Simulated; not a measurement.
# P2Ba3O8, PBE: a self-consistent calculation at fixed positions

Program: an electronic-structure code (development build), plane waves with its own PAW datasets. The cell is strained, with displaced atoms. It was generated, and needn't be a real material.

## Input

Lengths are in Å, energies in eV and positions fractional. Keys for the starting density, mixing and convergence are left out.

```yaml
crystal:
  lattice:
    - [5.340822, -0.170038, -0.164905]
    - [-2.817669, 4.825235, 0.006625]
    - [-2.925488, 1.555718, 7.31027]
  atoms:
    - { symbol: P, position: [0.417428, 0.596326, 0.229818] }
    - { symbol: P, position: [0.593178, 0.411591, 0.778009] }
    - { symbol: Ba, position: [0.998012, 0.001052, 0.993946] }
    - { symbol: Ba, position: [0.2033, 0.782715, 0.62093] }
    - { symbol: Ba, position: [0.808788, 0.227291, 0.371966] }
    - { symbol: O, position: [0.335053, 0.667943, 0.002823] }
    - { symbol: O, position: [0.657981, 0.330107, 0.99788] }
    - { symbol: O, position: [0.2943, 0.722907, 0.298207] }
    - { symbol: O, position: [0.280447, 0.262452, 0.303836] }
    - { symbol: O, position: [0.729621, 0.7168, 0.298547] }
    - { symbol: O, position: [0.717852, 0.284413, 0.702025] }
    - { symbol: O, position: [0.272082, 0.287885, 0.702772] }
    - { symbol: O, position: [0.717539, 0.733689, 0.706098] }
kpoints:
  mp_grid: { grid: [4, 4, 3], shift: [0.5, 0.5, 0.0] }
magnetization:
  spin_polarized: false
scf:
  occupations: { method: fermi_dirac }
  lower_state_search: "off"
hamiltonian:
  pseudopotentials: { kind: paw }
  xc: pbe
basis:
  ecutwfc: 420
```

## Result

- Free energy: -23914.5790 eV per cell, -1839.5830 eV per atom (its zero depends on the PAW datasets)
- Energy extrapolated to zero smearing: -23914.5790 eV per cell
- Valence electrons: 88
- k-points at the start of the run: 24
- Spin: not polarised

Electrons near each atom are the smooth valence density's integral over a sphere (radii in Å: P 1.39, Ba 1.40, O 0.95). The spheres may overlap, only waves up to 11 Å⁻¹ are summed, and the values aren't ionic charges.

| Atom | Electrons |
|---|---|
| P 1 | 10.37 |
| P 2 | 10.29 |
| Ba 3 | 7.37 |
| Ba 4 | 7.40 |
| Ba 5 | 7.41 |
| O 6 | 5.76 |
| O 7 | 5.81 |
| O 8 | 5.94 |
| O 9 | 5.87 |
| O 10 | 6.12 |
| O 11 | 5.89 |
| O 12 | 6.07 |
| O 13 | 5.94 |

Long-wave Fourier components of the smooth valence density, as the integral over the cell of the density times exp(-iG·r), in electrons:

| h k l | d, Å | Re | Im |
|---|---|---|---|
| 0 0 1 | 7.240 | -0.83 | 0.13 |
| 1 -1 -1 | 4.700 | -6.73 | -0.44 |
| 0 1 0 | 4.656 | -7.58 | 0.04 |
| 1 0 0 | 4.365 | -6.98 | 0.02 |
| 1 -1 0 | 4.312 | 4.51 | 0.27 |
| 0 1 1 | 4.285 | 5.06 | -0.12 |
| 1 0 -1 | 4.276 | 3.77 | 0.32 |
| 1 -1 -2 | 3.654 | -6.63 | -1.52 |
| 0 1 -1 | 3.629 | -5.74 | 0.20 |
| 0 0 2 | 3.620 | -14.1 | 1.11 |
| 1 0 1 | 3.363 | -7.10 | 0.64 |
| 1 0 -2 | 3.243 | 9.21 | -1.06 |
| 1 -1 1 | 3.155 | 8.77 | 0.20 |
| 0 1 2 | 3.147 | 8.89 | -0.03 |

This state isn't known to be the ground state.
